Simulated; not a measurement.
# Li2N2O6, a composed functional: a self-consistent calculation at fixed positions

Program: an electronic-structure code (development build), plane waves with its own PAW datasets. The cell is strained, with displaced atoms. It was generated, and needn't be a real material.

## Input

Lengths are in Å, energies in eV and positions fractional. Keys for the starting density, mixing and convergence are left out.

```yaml
crystal:
  lattice:
    - [1.9189, -4.239511, -0.017594]
    - [0.033817, 2.539889, -3.917426]
    - [5.803504, 0.006807, -0.045173]
  atoms:
    - { symbol: Li, position: [0.012189, 0.020851, 0.010024] }
    - { symbol: Li, position: [0.989815, 0.507295, 0.536551] }
    - { symbol: "N", position: [0.547295, 0.712381, 0.765121] }
    - { symbol: "N", position: [0.495316, 0.195305, 0.285041] }
    - { symbol: O, position: [0.013715, 0.768046, 0.751075] }
    - { symbol: O, position: [0.55189, 0.208954, 0.744607] }
    - { symbol: O, position: [0.963436, 0.199263, 0.739099] }
    - { symbol: O, position: [0.005075, 0.242857, 0.251624] }
    - { symbol: O, position: [0.540074, 0.791457, 0.248173] }
    - { symbol: O, position: [0.952237, 0.737544, 0.269218] }
kpoints:
  mp_grid: { grid: [5, 5, 4], shift: [0.0, 0.5, 0.5] }
magnetization:
  spin_polarized: false
scf:
  occupations: { method: fermi_dirac }
  lower_state_search: "off"
hamiltonian:
  pseudopotentials: { kind: paw }
  xc: { exchange: { rpbe: 0.19, pbe: 0.81 }, correlation: pbe }
basis:
  ecutwfc: 420
```

## Result

- Free energy: -4554.7362 eV per cell, -455.4736 eV per atom (its zero depends on the PAW datasets)
- Energy extrapolated to zero smearing: -4554.5930 eV per cell
- Valence electrons: 52
- k-points at the start of the run: 50
- Spin: not polarised

Electrons near each atom are the smooth valence density's integral over a sphere (radii in Å: Li 1.40, N 1.02, O 0.95). The spheres may overlap, only waves up to 11 Å⁻¹ are summed, and the values aren't ionic charges.

| Atom | Electrons |
|---|---|
| Li 1 | 5.42 |
| Li 2 | 5.62 |
| N 3 | 3.98 |
| N 4 | 3.97 |
| O 5 | 5.28 |
| O 6 | 5.29 |
| O 7 | 5.27 |
| O 8 | 5.24 |
| O 9 | 5.25 |
| O 10 | 5.23 |

Long-wave Fourier components of the smooth valence density, as its integral over the cell times exp(-iG·r), in electrons:

| h k l | d, Å | Re | Im |
|---|---|---|---|
| 0 0 1 | 5.091 | -1.59 | 0.51 |
| 1 0 1 | 3.937 | -1.28 | 0.15 |
| 0 1 0 | 3.919 | 4.80 | 0.13 |
| 1 -1 0 | 3.890 | 0.01 | 0.39 |
| 0 1 1 | 3.616 | 5.97 | 0.30 |
| 1 0 0 | 3.561 | 6.87 | 5.50 |
| 1 -1 1 | 3.559 | 7.16 | 0.47 |
| 1 0 2 | 2.803 | 0.64 | -6.59 |
| 1 -1 -1 | 2.769 | 1.34 | 2.61 |
| 0 1 -1 | 2.764 | 1.17 | 0.88 |
| 0 0 2 | 2.546 | -23.4 | 0.68 |
| 0 1 2 | 2.462 | -4.21 | -0.04 |
| 1 -1 2 | 2.433 | 1.91 | 0.06 |
| 1 0 -1 | 2.423 | 0.41 | -0.82 |

This state isn't known to be the ground state.
